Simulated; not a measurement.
# Ni4Sn4, r2SCAN: a self-consistent calculation at fixed positions

Program: an electronic-structure code (development build), plane waves with its own PAW datasets. The cell is strained, with displaced atoms. It was generated, and needn't be a real material.

## Input

Lengths are in Å, energies in eV and positions fractional. Keys for the starting density, mixing and convergence are left out.

```yaml
crystal:
  lattice:
    - [2.028588, 3.522337, -5.140317]
    - [-2.027642, 3.52122, -0.00039]
    - [2.028749, 3.521289, 5.139663]
  atoms:
    - { symbol: Ni, position: [0.971532, 0.047332, 0.997287] }
    - { symbol: Ni, position: [0.517117, 0.037879, 0.4679] }
    - { symbol: Ni, position: [0.245521, 0.040718, 0.719848] }
    - { symbol: Ni, position: [0.767504, 0.035279, 0.228024] }
    - { symbol: Sn, position: [0.029169, 0.37365, 0.283979] }
    - { symbol: Sn, position: [0.502885, 0.332293, 0.77152] }
    - { symbol: Sn, position: [0.470247, 0.679061, 0.226805] }
    - { symbol: Sn, position: [0.969856, 0.728367, 0.6742] }
kpoints:
  mp_grid: { grid: [3, 5, 3], shift: [0.5, 0.0, 0.5] }
magnetization:
  spin_polarized: false
scf:
  occupations: { method: fermi_dirac }
  lower_state_search: "off"
hamiltonian:
  pseudopotentials: { kind: paw }
  xc: r2scan
basis:
  ecutwfc: 500
```

## Result

- Free energy: -47536.1646 eV per cell, -5942.0206 eV per atom (its zero depends on the PAW datasets)
- Energy extrapolated to zero smearing: -47536.0945 eV per cell
- Valence electrons: 128
- k-points at the start of the run: 23
- Spin: not polarised

Electrons near each atom are the smooth valence density's integral over a sphere (radii in Å: Ni 1.38, Sn 1.40). The spheres may overlap, only waves up to 11 Å⁻¹ are summed, and the values aren't ionic charges.

| Atom | Electrons |
|---|---|
| Ni 1 | 17.62 |
| Ni 2 | 17.81 |
| Ni 3 | 17.84 |
| Ni 4 | 17.94 |
| Sn 5 | 12.37 |
| Sn 6 | 12.33 |
| Sn 7 | 12.30 |
| Sn 8 | 12.30 |

Long-wave Fourier components of the smooth valence density, as its integral over the cell times exp(-iG·r), in electrons:

| h k l | d, Å | Re | Im |
|---|---|---|---|
| 1 0 0 | 5.804 | 1.91 | 2.74 |
| 0 0 1 | 5.803 | -5.11 | -4.20 |
| 1 0 -1 | 5.140 | -4.67 | 4.67 |
| 1 1 0 | 3.779 | 1.88 | 7.03 |
| 0 1 1 | 3.779 | 1.62 | -1.53 |
| 1 1 1 | 3.522 | 34.3 | -5.84 |
| 1 0 1 | 3.515 | 44.1 | 6.13 |
| 0 1 0 | 3.515 | 40.4 | -11.8 |
| 2 0 -1 | 3.080 | -3.28 | 10.8 |
| 1 0 -2 | 3.080 | 3.44 | 14.0 |
| 2 1 0 | 2.905 | -20.8 | 5.62 |
| 0 1 2 | 2.905 | 24.7 | -4.79 |
| 2 0 0 | 2.902 | 29.1 | 6.72 |
| 0 0 2 | 2.902 | -26.6 | -6.23 |

This state isn't known to be the ground state.
